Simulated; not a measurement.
# Sb2O6Sr6B2, r2SCAN: a self-consistent calculation at fixed positions

Program: an electronic-structure code (development build), plane waves with its own PAW datasets. The cell is a known structure type with other elements put in, then strained and with its atoms displaced. It was generated, and needn't be a real material.

## Input

Lengths are in Å, energies in eV and positions fractional. Keys for the starting density, mixing and convergence are left out.

```yaml
crystal:
  lattice:
    - [5.450686, -0.008433, -0.006972]
    - [-2.732646, 4.705759, -0.000747]
    - [-0.017161, -0.012031, 13.371446]
  atoms:
    - { symbol: Sb, position: [0.010497, 0.014376, 0.987716] }
    - { symbol: Sb, position: [0.997337, 0.013378, 0.50353] }
    - { symbol: O, position: [0.528943, 0.066741, 0.252274] }
    - { symbol: O, position: [0.476207, 0.513103, 0.744112] }
    - { symbol: O, position: [0.968931, 0.473499, 0.249719] }
    - { symbol: O, position: [0.467474, 0.946355, 0.75805] }
    - { symbol: O, position: [0.52828, 0.485232, 0.250115] }
    - { symbol: O, position: [0.044741, 0.522194, 0.755028] }
    - { symbol: Sr, position: [0.339325, 0.673385, 0.104673] }
    - { symbol: Sr, position: [0.678691, 0.350025, 0.599811] }
    - { symbol: Sr, position: [0.338411, 0.675155, 0.402043] }
    - { symbol: Sr, position: [0.660858, 0.319989, 0.895965] }
    - { symbol: B, position: [0.342561, 0.685735, 0.751464] }
    - { symbol: B, position: [0.659658, 0.34312, 0.247936] }
    - { symbol: Sr, position: [0.008814, 0.005657, 0.251965] }
    - { symbol: Sr, position: [0.997024, 0.993953, 0.746339] }
kpoints:
  mp_grid: { grid: [4, 4, 2], shift: [0.0, 0.5, 0.5] }
magnetization:
  spin_polarized: false
scf:
  occupations: { method: fermi_dirac, width: 0.0116 }
  lower_state_search: "off"
hamiltonian:
  pseudopotentials: { kind: paw }
  xc: r2scan
basis:
  ecutwfc: 500
```

## Result

- Free energy: -38077.6453 eV per cell, -2379.8528 eV per atom (its zero depends on the PAW datasets)
- Energy extrapolated to zero smearing: -38077.6453 eV per cell
- Valence electrons: 132
- k-points at the start of the run: 16
- Spin: not polarised

Electrons near each atom are the smooth valence density's integral over a sphere (radii in Å: Sb 1.40, O 0.95, Sr 1.40, B 1.15). The spheres may overlap, only waves up to 11 Å⁻¹ are summed, and the values aren't ionic charges.

| Atom | Electrons |
|---|---|
| Sb 1 | 13.27 |
| Sb 2 | 13.29 |
| O 3 | 5.95 |
| O 4 | 5.82 |
| O 5 | 5.81 |
| O 6 | 6.03 |
| O 7 | 5.96 |
| O 8 | 5.86 |
| Sr 9 | 7.98 |
| Sr 10 | 7.99 |
| Sr 11 | 7.98 |
| Sr 12 | 8.01 |
| B 13 | 5.69 |
| B 14 | 5.79 |
| Sr 15 | 8.02 |
| Sr 16 | 8.04 |

Long-wave Fourier components of the smooth valence density, as its integral over the cell times exp(-iG·r), in electrons:

| h k l | d, Å | Re | Im |
|---|---|---|---|
| 0 0 1 | 13.371 | -0.46 | 1.52 |
| 0 0 2 | 6.686 | -19.7 | 1.91 |
| 1 -1 0 | 4.722 | 10.9 | 0.90 |
| 1 0 0 | 4.709 | 11.0 | -0.90 |
| 0 1 0 | 4.702 | 11.0 | -2.12 |
| 0 0 3 | 4.457 | -1.48 | 3.55 |
| 1 -1 -1 | 4.454 | -5.64 | -1.65 |
| 1 -1 1 | 4.451 | 3.70 | 0.30 |
| 1 0 -1 | 4.446 | 3.97 | -2.65 |
| 0 1 -1 | 4.438 | -2.67 | -1.66 |
| 1 0 1 | 4.438 | -5.03 | 0.10 |
| 0 1 1 | 4.433 | 4.37 | 0.57 |
| 1 -1 -2 | 3.859 | 18.1 | 2.69 |
| 1 0 -2 | 3.856 | 17.8 | -0.46 |

This state isn't known to be the ground state.
